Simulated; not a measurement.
# SnPd2Sc, PBE: a self-consistent calculation at fixed positions

Program: an electronic-structure code (development build), plane waves with its own PAW datasets. The cell is strained, with displaced atoms. It was generated, and needn't be a real material.

## Input

Lengths are in Å, energies in eV and positions fractional. Keys for the starting density, mixing and convergence are left out.

```yaml
crystal:
  lattice:
    - [-0.022902, 3.276205, 3.299163]
    - [3.31265, -0.026691, 3.302952]
    - [3.31267, 3.280014, -0.026711]
  atoms:
    - { symbol: Sn, position: [0.506512, 0.507892, 0.500873] }
    - { symbol: Pd, position: [0.246314, 0.272313, 0.245166], spin: 1, spin_axis: [0.71059, 0.70358, -0.00573] }
    - { symbol: Pd, position: [0.743367, 0.776494, 0.74432], spin: -1, spin_axis: [0.71059, 0.70358, -0.00573] }
    - { symbol: Sc, position: [0.978105, 0.0217, 0.029408] }
kpoints:
  mp_grid: { grid: [5, 5, 5], shift: [0.0, 0.0, 0.0] }
magnetization:
  noncollinear: true
  spin_orbit: false
scf:
  occupations: { method: cold, width: 0.0692 }
hamiltonian:
  pseudopotentials: { kind: paw }
  xc: pbe
basis:
  ecutwfc: 420
```

## Result

- Free energy: -22109.0926 eV per cell, -5527.2732 eV per atom (its zero depends on the PAW datasets)
- Energy extrapolated to zero smearing: -22109.0911 eV per cell
- Valence electrons: 61
- k-points at the start of the run: 63
- Spin: spinor wavefunctions, with every site's spin moment under 0.01 μB

Electrons near each atom are the smooth valence density's integral over a sphere (radii in Å: Sn 1.40, Pd 1.40, Sc 1.40). The spheres may overlap, only waves up to 11 Å⁻¹ are summed, and the values aren't ionic charges.

| Atom | Electrons |
|---|---|
| Sn 1 | 12.34 |
| Pd 2 | 17.34 |
| Pd 3 | 17.34 |
| Sc 4 | 9.56 |

Long-wave Fourier components of the smooth valence density, as the integral over the cell of the density times exp(-iG·r), in electrons:

| h k l | d, Å | Re | Im |
|---|---|---|---|
| 0 1 0 | 3.834 | -1.93 | -0.59 |
| 0 0 1 | 3.834 | -2.44 | -1.35 |
| 1 0 0 | 3.828 | -2.55 | 1.43 |
| 1 1 1 | 3.793 | -2.34 | -0.44 |
| 0 1 1 | 3.324 | -9.67 | 0.36 |
| 1 1 0 | 3.314 | -9.33 | 2.26 |
| 1 0 1 | 3.291 | -9.40 | -2.38 |
| 1 0 -1 | 2.355 | 29.4 | 1.33 |
| 1 -1 0 | 2.347 | 29.1 | 4.77 |
| 0 1 -1 | 2.346 | 29.2 | -3.44 |
| 1 2 1 | 2.339 | 28.6 | -6.82 |
| 1 1 2 | 2.331 | 28.9 | -3.39 |
| 2 1 1 | 2.325 | 29.2 | -2.08 |
| 1 -1 -1 | 2.008 | -1.29 | 1.79 |

This state isn't known to be the ground state.
